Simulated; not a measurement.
# Nd2N2, r2SCAN +U: a self-consistent calculation at fixed positions

Program: an electronic-structure code (development build), plane waves with its own PAW datasets. The cell is a known structure type with other elements put in, at an estimated volume. It was generated, and needn't be a real material.

## Input

Lengths are in Å, energies in eV and positions fractional. Keys for the starting density, mixing and convergence are left out.

```yaml
crystal:
  lattice:
    - [2.44947579, 2.44947579, 0.0]
    - [-2.44947579, 2.44947579, 0.0]
    - [0.0, 0.0, 4.89895158]
  atoms:
    - { symbol: Nd, position: [0.0, 0.0, 0.0], spin: 3.0 }
    - { symbol: Nd, position: [0.5, 0.5, 0.5], spin: 3.0 }
    - { symbol: "N", position: [0.0, 0.0, 0.5] }
    - { symbol: "N", position: [0.5, 0.5, 0.0] }
kpoints:
  mp_grid: { grid: [5, 5, 4], shift: [0.5, 0.5, 0.0] }
magnetization:
  spin_polarized: true
scf:
  occupations: { method: gaussian, width: 0.0651 }
hamiltonian:
  pseudopotentials: { kind: paw }
  xc: r2scan
  hubbard:
    projectors: all-electron-ortho-atomic
    sites: [{ species: Nd, l: f, u_eff: 6.61 }]
basis:
  ecutwfc: 500
```

## Result

- Free energy: -15464.9837 eV per cell, -3866.2459 eV per atom (its zero depends on the PAW datasets)
- Energy extrapolated to zero smearing: -15464.9836 eV per cell
- Valence electrons: 38
- k-points at the start of the run: 51 (the crystal's symmetry wasn't imposed)
- Spin: collinear
- Total spin moment of the cell: about 6.0 μB

Electrons near each atom are the smooth valence density's integral over a sphere (radii in Å: Nd 1.40, N 1.02). The spheres may overlap, only waves up to 11 Å⁻¹ are summed, and the values aren't ionic charges. The spin moments are the program's own, from other spheres that don't overlap.

| Atom | Electrons | Spin moment, μB |
|---|---|---|
| Nd 1 | 11.73 | 2.92 |
| Nd 2 | 11.73 | 2.92 |
| N 3 | 4.95 | -0.12 |
| N 4 | 4.95 | -0.12 |

Long-wave Fourier components of the smooth valence density, as its integral over the cell times exp(-iG·r), in electrons:

| h k l | d, Å | Re | Im |
|---|---|---|---|
| 0 1 1 | 2.828 | 5.38 | 0.00 |
| 0 1 -1 | 2.828 | 5.38 | 0.00 |
| 1 0 1 | 2.828 | 5.38 | 0.00 |
| 1 0 -1 | 2.828 | 5.38 | 0.00 |
| 0 0 2 | 2.450 | 15.6 | 0.00 |
| 1 1 0 | 2.450 | 15.6 | 0.00 |
| 1 -1 0 | 2.450 | 15.6 | 0.00 |
| 0 2 0 | 1.732 | 6.89 | 0.00 |
| 1 1 2 | 1.732 | 6.89 | 0.00 |
| 1 1 -2 | 1.732 | 6.89 | 0.00 |
| 1 -1 2 | 1.732 | 6.89 | 0.00 |
| 1 -1 -2 | 1.732 | 6.89 | 0.00 |
| 2 0 0 | 1.732 | 6.89 | 0.00 |
| 0 1 3 | 1.477 | -0.06 | 0.00 |

This state isn't known to be the ground state. An open f shell has many self-consistent states, and a run often ends in a higher one.
